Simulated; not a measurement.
# Eu4Zn2P4, PBE: a self-consistent calculation at fixed positions

Program: an electronic-structure code (development build), plane waves with its own PAW datasets. The cell is strained, with displaced atoms. It was generated, and needn't be a real material.

## Input

Lengths are in Å, energies in eV and positions fractional. Keys for the starting density, mixing and convergence are left out.

```yaml
crystal:
  lattice:
    - [4.111097, -0.023216, -0.015949]
    - [2.099797, -7.975132, -0.023094]
    - [0.027872, -0.013863, -7.203531]
  atoms:
    - { symbol: Eu, position: [0.700752, 0.593291, 0.538779] }
    - { symbol: Eu, position: [0.293855, 0.404744, 0.025283] }
    - { symbol: Eu, position: [0.531532, 0.923908, 0.197875] }
    - { symbol: Eu, position: [0.474348, 0.073601, 0.698726] }
    - { symbol: Zn, position: [0.913394, 0.173049, 0.344039] }
    - { symbol: Zn, position: [0.078977, 0.819264, 0.853975] }
    - { symbol: P, position: [0.947827, 0.117716, 0.990064] }
    - { symbol: P, position: [0.056568, 0.884156, 0.499587] }
    - { symbol: P, position: [0.666084, 0.659296, 0.932916] }
    - { symbol: P, position: [0.3333, 0.338064, 0.431317] }
kpoints:
  mp_grid: { grid: [5, 3, 3], shift: [0.0, 0.5, 0.5] }
magnetization:
  spin_polarized: false
scf:
  occupations: { method: fermi_dirac }
  lower_state_search: "off"
hamiltonian:
  pseudopotentials: { kind: paw }
  xc: pbe
basis:
  ecutwfc: 420
```

## Result

- Free energy: -44710.3506 eV per cell, -4471.0351 eV per atom (its zero depends on the PAW datasets)
- Energy extrapolated to zero smearing: -44708.6446 eV per cell
- Valence electrons: 112
- k-points at the start of the run: 23
- Spin: not polarised

Electrons near each atom are the smooth valence density's integral over a sphere (radii in Å: Eu 1.40, Zn 1.40, P 1.39). The spheres may overlap, only waves up to 11 Å⁻¹ are summed, and the values aren't ionic charges.

| Atom | Electrons |
|---|---|
| Eu 1 | 14.74 |
| Eu 2 | 14.73 |
| Eu 3 | 14.82 |
| Eu 4 | 14.83 |
| Zn 5 | 11.33 |
| Zn 6 | 11.34 |
| P 7 | 4.55 |
| P 8 | 4.55 |
| P 9 | 4.56 |
| P 10 | 4.52 |

Long-wave Fourier components of the smooth valence density, as its integral over the cell times exp(-iG·r), in electrons:

| h k l | d, Å | Re | Im |
|---|---|---|---|
| 0 1 0 | 7.963 | 13.8 | 0.22 |
| 0 0 1 | 7.203 | 0.90 | 1.09 |
| 0 1 1 | 5.352 | -9.22 | -0.53 |
| 0 1 -1 | 5.332 | 8.82 | 1.93 |
| 1 1 0 | 3.991 | -11.3 | 0.72 |
| 0 2 0 | 3.982 | 9.46 | -0.29 |
| 1 0 0 | 3.970 | -11.0 | 0.63 |
| 0 0 2 | 3.602 | 5.32 | -0.63 |
| 1 1 1 | 3.504 | -8.58 | 17.8 |
| 0 2 1 | 3.490 | 10.1 | 25.2 |
| 1 0 1 | 3.486 | 5.77 | -19.3 |
| 0 2 -1 | 3.479 | -11.9 | 24.5 |
| 1 1 -1 | 3.479 | 7.53 | 19.1 |
| 1 0 -1 | 3.467 | -4.19 | -18.5 |

This state isn't known to be the ground state.
